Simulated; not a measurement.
# O2Y2Se, a composed functional: a self-consistent calculation at fixed positions

Program: an electronic-structure code (development build), plane waves with its own PAW datasets. The cell is a known structure type with other elements put in, at an estimated volume. It was generated, and needn't be a real material.

## Input

Lengths are in Å, energies in eV and positions fractional. Keys for the starting density, mixing and convergence are left out.

```yaml
crystal:
  lattice:
    - [1.920541, 3.326474, 0.0]
    - [-1.920541, 3.326474, 0.0]
    - [0.0, 0.0, 6.629746]
  atoms:
    - { symbol: O, position: [0.6667, 0.6666, 0.627] }
    - { symbol: O, position: [0.3333, 0.3334, 0.373] }
    - { symbol: "Y", position: [0.6667, 0.6666, 0.2803] }
    - { symbol: "Y", position: [0.3333, 0.3334, 0.7197] }
    - { symbol: Se, position: [0.0, 0.0, 0.0] }
kpoints:
  mp_grid: { grid: [3, 3, 2], shift: [0, 0, 0] }
magnetization:
  spin_polarized: false
scf:
  occupations: { method: cold, width: 0.1762 }
hamiltonian:
  pseudopotentials: { kind: paw }
  xc: { preset: r2scan0, exx: 0.212 }
basis:
  ecutwfc: 500
```

## Result

The hybrid ran on the mesh above. Its free energy and density were then corrected to a 5×5×3 mesh, by adding the change that an r2SCAN run showed between the two meshes.

- Free energy: -14344.7983 eV per cell, -2868.9597 eV per atom (its zero depends on the PAW datasets)
- Valence electrons: 50
- k-points at the start of the run: 8
- Spin: not polarised

Electrons near each atom are the smooth valence density's integral over a sphere (radii in Å: O 0.95, Y 1.40, Se 1.40). The spheres may overlap, only waves up to 11 Å⁻¹ are summed, and the values aren't ionic charges.

| Atom | Electrons |
|---|---|
| O 1 | 5.77 |
| O 2 | 5.77 |
| Y 3 | 8.88 |
| Y 4 | 8.88 |
| Se 5 | 15.36 |

Long-wave Fourier components of the smooth valence density, as its integral over the cell times exp(-iG·r), in electrons:

| h k l | d, Å | Re | Im |
|---|---|---|---|
| 0 0 1 | 6.630 | 3.26 | 0.00 |
| 0 1 0 | 3.326 | 0.90 | 0.00 |
| 1 0 0 | 3.326 | 0.91 | 0.00 |
| 1 1 0 | 3.326 | 0.91 | 0.00 |
| 0 0 2 | 3.315 | 0.67 | 0.00 |
| 0 1 1 | 2.973 | 18.3 | 0.00 |
| 0 1 -1 | 2.973 | 12.1 | 0.00 |
| 1 0 1 | 2.973 | 18.3 | 0.00 |
| 1 0 -1 | 2.973 | 12.1 | 0.00 |
| 1 1 1 | 2.973 | 12.1 | 0.00 |
| 1 1 -1 | 2.973 | 18.3 | 0.00 |
| 0 1 2 | 2.348 | 16.7 | 0.00 |
| 0 1 -2 | 2.348 | 8.65 | 0.00 |
| 1 0 2 | 2.348 | 16.7 | 0.00 |

This state isn't known to be the ground state.
